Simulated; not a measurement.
# GeI2Sm2, PBE: a self-consistent calculation at fixed positions

Program: an electronic-structure code (development build), plane waves with its own PAW datasets. The cell is a known structure type with other elements put in, then strained and with its atoms displaced. It was generated, and needn't be a real material.

## Input

Lengths are in Å, energies in eV and positions fractional. Keys for the starting density, mixing and convergence are left out.

```yaml
crystal:
  lattice:
    - [4.311251, 0.012999, -0.024104]
    - [-2.144368, 3.788648, 0.086178]
    - [-0.058854, 0.208992, 10.545903]
  atoms:
    - { symbol: Ge, position: [0.001147, 0.009871, 0.505191] }
    - { symbol: I, position: [0.329917, 0.676361, 0.83998] }
    - { symbol: I, position: [0.671726, 0.331536, 0.155659] }
    - { symbol: Sm, position: [0.339718, 0.675543, 0.348695] }
    - { symbol: Sm, position: [0.666057, 0.330829, 0.651974] }
kpoints:
  mp_grid: { grid: [5, 5, 2], shift: [0.5, 0.0, 0.5] }
magnetization:
  spin_polarized: false
scf:
  occupations: { method: fermi_dirac }
  lower_state_search: "off"
hamiltonian:
  pseudopotentials: { kind: paw }
  xc: pbe
basis:
  ecutwfc: 420
```

## Result

- Free energy: -35806.6026 eV per cell, -7161.3205 eV per atom (its zero depends on the PAW datasets)
- Energy extrapolated to zero smearing: -35805.7713 eV per cell
- Valence electrons: 80
- k-points at the start of the run: 25
- Spin: not polarised

Electrons near each atom are the smooth valence density's integral over a sphere (radii in Å: Ge 1.40, I 1.40, Sm 1.40). The spheres may overlap, only waves up to 11 Å⁻¹ are summed, and the values aren't ionic charges.

| Atom | Electrons |
|---|---|
| Ge 1 | 13.05 |
| I 2 | 15.12 |
| I 3 | 15.11 |
| Sm 4 | 13.62 |
| Sm 5 | 13.64 |

Long-wave Fourier components of the smooth valence density, as its integral over the cell times exp(-iG·r), in electrons:

| h k l | d, Å | Re | Im |
|---|---|---|---|
| 0 0 1 | 10.539 | -13.2 | 0.73 |
| 0 0 2 | 5.270 | -7.17 | -1.09 |
| 0 1 0 | 3.793 | -10.1 | -0.21 |
| 1 0 0 | 3.758 | -11.3 | 0.18 |
| 1 -1 0 | 3.738 | -12.9 | 0.33 |
| 0 1 1 | 3.615 | -13.9 | 0.84 |
| 1 -1 -1 | 3.556 | -9.51 | -0.92 |
| 1 0 1 | 3.551 | -7.52 | 0.68 |
| 1 0 -1 | 3.529 | -13.7 | -0.16 |
| 0 1 -1 | 3.525 | -8.33 | 0.05 |
| 0 0 3 | 3.513 | -14.1 | -0.02 |
| 1 -1 1 | 3.491 | -13.7 | -1.00 |
| 0 1 2 | 3.138 | -15.4 | -1.00 |
| 1 -1 -2 | 3.092 | 47.7 | 1.14 |

This state isn't known to be the ground state.
